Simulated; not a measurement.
# GdSe, PBE with spin-orbit coupling: a self-consistent calculation at fixed positions

Program: an electronic-structure code (development build), plane waves with its own PAW datasets. The cell is a known structure type with other elements put in, at an estimated volume. It was generated, and needn't be a real material.

## Input

Lengths are in Å, energies in eV and positions fractional. Keys for the starting density, mixing and convergence are left out.

```yaml
crystal:
  lattice:
    - [0.0, 3.063797, 3.063797]
    - [3.063797, 0.0, 3.063797]
    - [3.063797, 3.063797, 0.0]
  atoms:
    - { symbol: Gd, position: [0.0, 0.0, 0.0], spin: 7, spin_axis: [0.0, 0.70711, 0.70711] }
    - { symbol: Se, position: [0.5, 0.5, 0.5] }
kpoints:
  mp_grid: { grid: [5, 5, 5], shift: [0.0, 0.0, 0.0] }
magnetization:
  noncollinear: true
  spin_orbit: true
scf:
  occupations: { method: fermi_dirac }
hamiltonian:
  pseudopotentials: { kind: paw_fr }
  xc: pbe
basis:
  ecutwfc: 420
```

## Result

- Free energy: -14815.2118 eV per cell, -7407.6059 eV per atom (its zero depends on the PAW datasets)
- Energy extrapolated to zero smearing: -14815.1575 eV per cell
- Valence electrons: 34
- k-points at the start of the run: 27
- Spin: spinor wavefunctions
- Total spin moment of the cell: about (0.0, 4.8, 4.8) μB

Electrons near each atom are the smooth valence density's integral over a sphere (radii in Å: Gd 1.40, Se 1.40). The spheres may overlap, only waves up to 11 Å⁻¹ are summed, and the values aren't ionic charges. The spin moments are the program's own, under a smooth weight round each atom that overlaps its neighbours', so an atom can show some of a neighbour's spin and they needn't add up to the total.

| Atom | Electrons | Spin moment (x, y, z), μB |
|---|---|---|
| Gd 1 | 15.62 | 0.00, 4.52, 4.52 |
| Se 2 | 15.08 | 0.00, -0.01, -0.01 |

Long-wave Fourier components of the smooth valence density, as its integral over the cell times exp(-iG·r), in electrons:

| h k l | d, Å | Re | Im |
|---|---|---|---|
| 0 1 0 | 3.538 | -0.21 | 0.00 |
| 1 0 0 | 3.538 | -0.20 | 0.00 |
| 0 0 1 | 3.538 | -0.21 | 0.00 |
| 1 1 1 | 3.538 | -0.20 | 0.00 |
| 0 1 1 | 3.064 | 21.7 | 0.00 |
| 1 0 1 | 3.064 | 21.7 | 0.00 |
| 1 1 0 | 3.064 | 21.7 | 0.00 |
| 1 -1 0 | 2.166 | 15.8 | 0.00 |
| 0 1 -1 | 2.166 | 15.8 | 0.00 |
| 1 0 -1 | 2.166 | 15.8 | 0.00 |
| 1 2 1 | 2.166 | 15.8 | 0.00 |
| 2 1 1 | 2.166 | 15.8 | 0.00 |
| 1 1 2 | 2.166 | 15.8 | 0.00 |
| 0 1 2 | 1.847 | -1.31 | 0.00 |

This state isn't known to be the ground state.
